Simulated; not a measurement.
# Mn8Sb8, a composed functional: a self-consistent calculation at fixed positions

Program: an electronic-structure code (development build), plane waves with its own PAW datasets. The cell is a slab in vacuum. It was generated, and needn't be a real material.

## Input

Lengths are in Å, energies in eV and positions fractional. Keys for the starting density, mixing and convergence are left out.

```yaml
crystal:
  lattice:
    - [4.074734, 0.0, 0.0]
    - [-1.862142, -3.546149, 0.0]
    - [0.0, 0.0, 39.02341723]
  atoms:
    - { symbol: Mn, position: [0.960191, 0.042409, 0.28966106] }
    - { symbol: Mn, position: [0.819836, 0.815174, 0.43913889] }
    - { symbol: Mn, position: [0.680894, 0.697986, 0.5886845] }
    - { symbol: Mn, position: [0.636787, 0.67662, 0.73902023] }
    - { symbol: Mn, position: [0.926795, 0.998667, 0.21781793] }
    - { symbol: Mn, position: [0.870728, 0.828464, 0.36135668] }
    - { symbol: Mn, position: [0.782076, 0.800887, 0.51090547] }
    - { symbol: Mn, position: [0.684391, 0.736958, 0.67324456] }
    - { symbol: Sb, position: [0.548581, 0.202286, 0.32559697] }
    - { symbol: Sb, position: [0.512668, 0.200942, 0.48315464] }
    - { symbol: Sb, position: [0.441058, 0.127863, 0.6293763] }
    - { symbol: Sb, position: [0.241032, 0.998079, 0.78218207] }
    - { symbol: Sb, position: [0.331196, 0.642344, 0.24970356] }
    - { symbol: Sb, position: [0.193217, 0.472798, 0.40213141] }
    - { symbol: Sb, position: [0.105604, 0.452043, 0.55343426] }
    - { symbol: Sb, position: [0.995481, 0.281323, 0.71105492] }
kpoints:
  mp_grid: { grid: [5, 5, 1], shift: [0.0, 0.0, 0.0] }
magnetization:
  spin_polarized: false
scf:
  occupations: { method: fermi_dirac }
  lower_state_search: "off"
hamiltonian:
  pseudopotentials: { kind: paw }
  xc: { exchange: slater, correlation: vwn5 }
efield:
  axis: 3
  dipole_correction: true
  amplitude: 0.175
basis:
  ecutwfc: 420
```

## Result

- Free energy: -81408.7339 eV per cell, -5088.0459 eV per atom (its zero depends on the PAW datasets)
- Energy extrapolated to zero smearing: -81408.0106 eV per cell
- Valence electrons: 240
- k-points at the start of the run: 13
- Spin: not polarised

Electrons near each atom are the smooth valence density's integral over a sphere (radii in Å: Mn 1.40, Sb 1.40). The spheres may overlap, only waves up to 11 Å⁻¹ are summed, and the values aren't ionic charges.

| Atom | Electrons |
|---|---|
| Mn 1 | 14.47 |
| Mn 2 | 14.26 |
| Mn 3 | 14.42 |
| Mn 4 | 14.55 |
| Mn 5 | 14.19 |
| Mn 6 | 14.33 |
| Mn 7 | 14.57 |
| Mn 8 | 14.38 |
| Sb 9 | 13.23 |
| Sb 10 | 13.23 |
| Sb 11 | 13.09 |
| Sb 12 | 12.93 |
| Sb 13 | 13.20 |
| Sb 14 | 13.10 |
| Sb 15 | 13.14 |
| Sb 16 | 13.29 |

Long-wave Fourier components of the smooth valence density, as its integral over the cell times exp(-iG·r), in electrons:

| h k l | d, Å | Re | Im |
|---|---|---|---|
| 0 0 1 | 39.023 | -119 | -2.61 |
| 0 0 2 | 19.512 | -40.3 | 0.48 |
| 0 0 3 | 13.008 | 22.1 | 0.56 |
| 0 0 4 | 9.756 | 36.9 | 0.73 |
| 0 0 5 | 7.805 | -5.13 | 3.27 |
| 0 0 6 | 6.504 | -19.0 | -7.57 |
| 0 0 7 | 5.575 | -8.56 | -0.55 |
| 0 0 8 | 4.878 | 9.13 | 10.5 |
| 0 0 9 | 4.336 | 7.43 | -3.62 |
| 0 0 10 | 3.902 | 8.41 | -7.10 |
| 1 0 0 | 3.608 | 7.41 | 33.4 |
| 1 0 1 | 3.592 | -1.14 | -52.3 |
| 1 0 -1 | 3.592 | 5.91 | -4.51 |
| 0 0 11 | 3.548 | -17.4 | 1.49 |

This state isn't known to be the ground state.
